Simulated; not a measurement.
# Zn5Ce5TmGa3, PBE: a self-consistent calculation at fixed positions

Program: an electronic-structure code (development build), plane waves with its own PAW datasets. The cell is a stack of two films. It was generated, and needn't be a real material.

## Input

Lengths are in Å, energies in eV and positions fractional. Keys for the starting density, mixing and convergence are left out.

```yaml
crystal:
  lattice:
    - [3.919237, -0.008175, 0.017059]
    - [0.008175, -3.923712, 0.017902]
    - [0.095056, -0.099757, 21.974527]
  atoms:
    - { symbol: Zn, position: [0.477864, 0.727898, 0.033382] }
    - { symbol: Zn, position: [0.47135, 0.701861, 0.189261] }
    - { symbol: Zn, position: [0.471868, 0.704839, 0.335736] }
    - { symbol: Zn, position: [0.482315, 0.712355, 0.481316] }
    - { symbol: Zn, position: [0.448479, 0.694644, 0.627243] }
    - { symbol: Ce, position: [0.94159, 0.204046, 0.113595] }
    - { symbol: Ce, position: [0.949648, 0.218589, 0.256891] }
    - { symbol: Ce, position: [0.973152, 0.229191, 0.405708] }
    - { symbol: Ce, position: [0.952201, 0.186528, 0.555445] }
    - { symbol: Ce, position: [0.992807, 0.227356, 0.699249] }
    - { symbol: Tm, position: [0.434404, 0.314473, 0.816892] }
    - { symbol: Ga, position: [0.429953, 0.834149, 0.919127] }
    - { symbol: Ga, position: [0.921984, 0.836604, 0.813225] }
    - { symbol: Ga, position: [0.92517, 0.305776, 0.912778] }
kpoints:
  mp_grid: { grid: [5, 5, 1], shift: [0.5, 0.0, 0.0] }
magnetization:
  spin_polarized: false
scf:
  occupations: { method: fermi_dirac }
  lower_state_search: "off"
hamiltonian:
  pseudopotentials: { kind: paw }
  xc: pbe
basis:
  ecutwfc: 420
```

## Result

- Free energy: -73734.8645 eV per cell, -5266.7760 eV per atom (its zero depends on the PAW datasets)
- Energy extrapolated to zero smearing: -73734.1265 eV per cell
- Valence electrons: 182
- k-points at the start of the run: 13
- Spin: not polarised

Electrons near each atom are the smooth valence density's integral over a sphere (radii in Å: Zn 1.40, Ce 1.40, Tm 1.40, Ga 1.40). The spheres may overlap, only waves up to 11 Å⁻¹ are summed, and the values aren't ionic charges.

| Atom | Electrons |
|---|---|
| Zn 1 | 11.07 |
| Zn 2 | 11.21 |
| Zn 3 | 11.20 |
| Zn 4 | 11.19 |
| Zn 5 | 11.21 |
| Ce 6 | 9.34 |
| Ce 7 | 9.39 |
| Ce 8 | 9.39 |
| Ce 9 | 9.40 |
| Ce 10 | 9.43 |
| Tm 11 | 21.14 |
| Ga 12 | 12.02 |
| Ga 13 | 12.21 |
| Ga 14 | 11.94 |

Long-wave Fourier components of the smooth valence density, as its integral over the cell times exp(-iG·r), in electrons:

| h k l | d, Å | Re | Im |
|---|---|---|---|
| 0 0 1 | 21.973 | 10.3 | 18.3 |
| 0 0 2 | 10.987 | -9.26 | 22.5 |
| 0 0 3 | 7.324 | -23.0 | 9.05 |
| 0 0 4 | 5.493 | -15.6 | -10.7 |
| 0 0 5 | 4.395 | 8.62 | -11.3 |
| 0 1 0 | 3.924 | -4.94 | 5.83 |
| 1 0 0 | 3.919 | -22.8 | -3.13 |
| 0 1 1 | 3.869 | 16.9 | -1.63 |
| 1 0 1 | 3.864 | -0.79 | 1.66 |
| 0 1 -1 | 3.856 | -12.5 | -3.90 |
| 1 0 -1 | 3.853 | -8.32 | -1.57 |
| 0 1 2 | 3.706 | 11.3 | 14.5 |
| 1 0 2 | 3.701 | -4.79 | -2.64 |
| 0 1 -2 | 3.684 | -6.18 | 15.0 |

This state isn't known to be the ground state.
